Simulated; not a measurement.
# InLu3Se, a composed functional: a self-consistent calculation at fixed positions

Program: an electronic-structure code (development build), plane waves with its own PAW datasets. The cell is a known structure type with other elements put in, at an estimated volume. It was generated, and needn't be a real material.

## Input

Lengths are in Å, energies in eV and positions fractional. Keys for the starting density, mixing and convergence are left out.

```yaml
crystal:
  lattice:
    - [4.896305, 0.0, 0.0]
    - [0.0, 4.896305, 0.0]
    - [0.0, 0.0, 4.896305]
  atoms:
    - { symbol: In, position: [0.0, 0.0, 0.0] }
    - { symbol: Lu, position: [0.5, 0.5, 0.0] }
    - { symbol: Lu, position: [0.0, 0.5, 0.5] }
    - { symbol: Lu, position: [0.5, 0.0, 0.5] }
    - { symbol: Se, position: [0.5, 0.5, 0.5] }
kpoints:
  mp_grid: { grid: [2, 2, 2], shift: [0, 0, 0] }
magnetization:
  spin_polarized: false
scf:
  occupations: { method: fermi_dirac }
hamiltonian:
  pseudopotentials: { kind: paw }
  xc:
    exchange: pbe
    correlation: pbe
    exx: { coeff: 0.448, omega: 0.119 }
basis:
  ecutwfc: 420
```

## Result

The hybrid ran on the mesh above. Its free energy and density were then corrected to a 4×4×4 mesh, by adding the change that a PBE run showed between the two meshes.

- Free energy: -55275.4384 eV per cell, -11055.0877 eV per atom (its zero depends on the PAW datasets)
- Valence electrons: 104
- k-points at the start of the run: 4
- Spin: not polarised

Electrons near each atom are the smooth valence density's integral over a sphere (radii in Å: In 1.40, Lu 1.40, Se 1.40). The spheres may overlap, only waves up to 11 Å⁻¹ are summed, and the values aren't ionic charges.

| Atom | Electrons |
|---|---|
| In 1 | 11.38 |
| Lu 2 | 23.11 |
| Lu 3 | 23.11 |
| Lu 4 | 23.11 |
| Se 5 | 16.10 |

Long-wave Fourier components of the smooth valence density, as its integral over the cell times exp(-iG·r), in electrons:

| h k l | d, Å | Re | Im |
|---|---|---|---|
| 0 0 1 | 4.896 | -24.5 | 0.00 |
| 0 1 0 | 4.896 | -24.5 | 0.00 |
| 1 0 0 | 4.896 | -24.5 | 0.00 |
| 0 1 1 | 3.462 | 1.89 | 0.00 |
| 0 1 -1 | 3.462 | 1.89 | 0.00 |
| 1 0 1 | 3.462 | 1.89 | 0.00 |
| 1 0 -1 | 3.462 | 1.89 | 0.00 |
| 1 1 0 | 3.462 | 1.89 | 0.00 |
| 1 -1 0 | 3.462 | 1.89 | 0.00 |
| 1 1 1 | 2.827 | 46.3 | 0.00 |
| 1 1 -1 | 2.827 | 46.3 | 0.00 |
| 1 -1 1 | 2.827 | 46.3 | 0.00 |
| 1 -1 -1 | 2.827 | 46.3 | 0.00 |
| 0 0 2 | 2.448 | 60.5 | 0.00 |

This state isn't known to be the ground state.
